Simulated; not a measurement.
# Cd2Cl6, HSE06: a self-consistent calculation at fixed positions

Program: an electronic-structure code (development build), plane waves with its own PAW datasets. The cell is a known structure type with other elements put in, then strained and with its atoms displaced. It was generated, and needn't be a real material.

## Input

Lengths are in Å, energies in eV and positions fractional. Keys for the starting density, mixing and convergence are left out.

```yaml
crystal:
  lattice:
    - [2.788603, -2.190035, -5.308956]
    - [0.018317, 3.56421, -5.312528]
    - [4.531452, 5.759966, -0.025299]
  atoms:
    - { symbol: Cd, position: [0.198951, 0.609216, 0.58941] }
    - { symbol: Cd, position: [0.811023, 0.401279, 0.406055] }
    - { symbol: Cl, position: [0.432788, 0.820913, 0.243254] }
    - { symbol: Cl, position: [0.755349, 0.186867, 0.240009] }
    - { symbol: Cl, position: [0.070722, 0.496512, 0.247254] }
    - { symbol: Cl, position: [0.562059, 0.19179, 0.755873] }
    - { symbol: Cl, position: [0.249013, 0.827459, 0.744853] }
    - { symbol: Cl, position: [0.946863, 0.486756, 0.764893] }
kpoints:
  mp_grid: { grid: [2, 2, 2], shift: [0, 0, 0] }
magnetization:
  spin_polarized: false
scf:
  occupations: { method: fermi_dirac, width: 0.0118 }
hamiltonian:
  pseudopotentials: { kind: paw }
  xc: hse06
basis:
  ecutwfc: 420
```

## Result

The hybrid ran on the mesh above. Its free energy and density were then corrected to a 4×4×3 mesh, by adding the change that a PBE run showed between the two meshes.

- Free energy: -22998.4660 eV per cell, -2874.8083 eV per atom (its zero depends on the PAW datasets)
- Valence electrons: 82
- k-points at the start of the run: 8
- Spin: not polarised

Electrons near each atom are the smooth valence density's integral over a sphere (radii in Å: Cd 1.40, Cl 1.28). The spheres may overlap, only waves up to 11 Å⁻¹ are summed, and the values aren't ionic charges.

| Atom | Electrons |
|---|---|
| Cd 1 | 18.97 |
| Cd 2 | 18.96 |
| Cl 3 | 6.17 |
| Cl 4 | 6.14 |
| Cl 5 | 6.22 |
| Cl 6 | 6.20 |
| Cl 7 | 6.18 |
| Cl 8 | 6.17 |

Long-wave Fourier components of the smooth valence density, as its integral over the cell times exp(-iG·r), in electrons:

| h k l | d, Å | Re | Im |
|---|---|---|---|
| 0 0 1 | 6.307 | -28.6 | -0.43 |
| 0 1 1 | 5.324 | 11.5 | -0.63 |
| 1 1 0 | 5.305 | 10.1 | -1.23 |
| 1 0 0 | 5.303 | 12.0 | -1.12 |
| 1 1 1 | 4.790 | -27.9 | 1.30 |
| 1 0 -1 | 4.774 | -28.8 | 1.84 |
| 0 1 0 | 4.766 | -28.2 | -0.05 |
| 0 1 2 | 3.608 | 9.01 | -0.34 |
| 1 0 1 | 3.592 | 8.84 | 0.37 |
| 1 1 -1 | 3.586 | 9.49 | -0.64 |
| 1 2 1 | 3.199 | 17.3 | -1.91 |
| 1 -1 -1 | 3.193 | 15.9 | -0.40 |
| 2 1 0 | 3.192 | 16.5 | -2.13 |
| 0 0 2 | 3.154 | -10.9 | 0.14 |

This state isn't known to be the ground state.
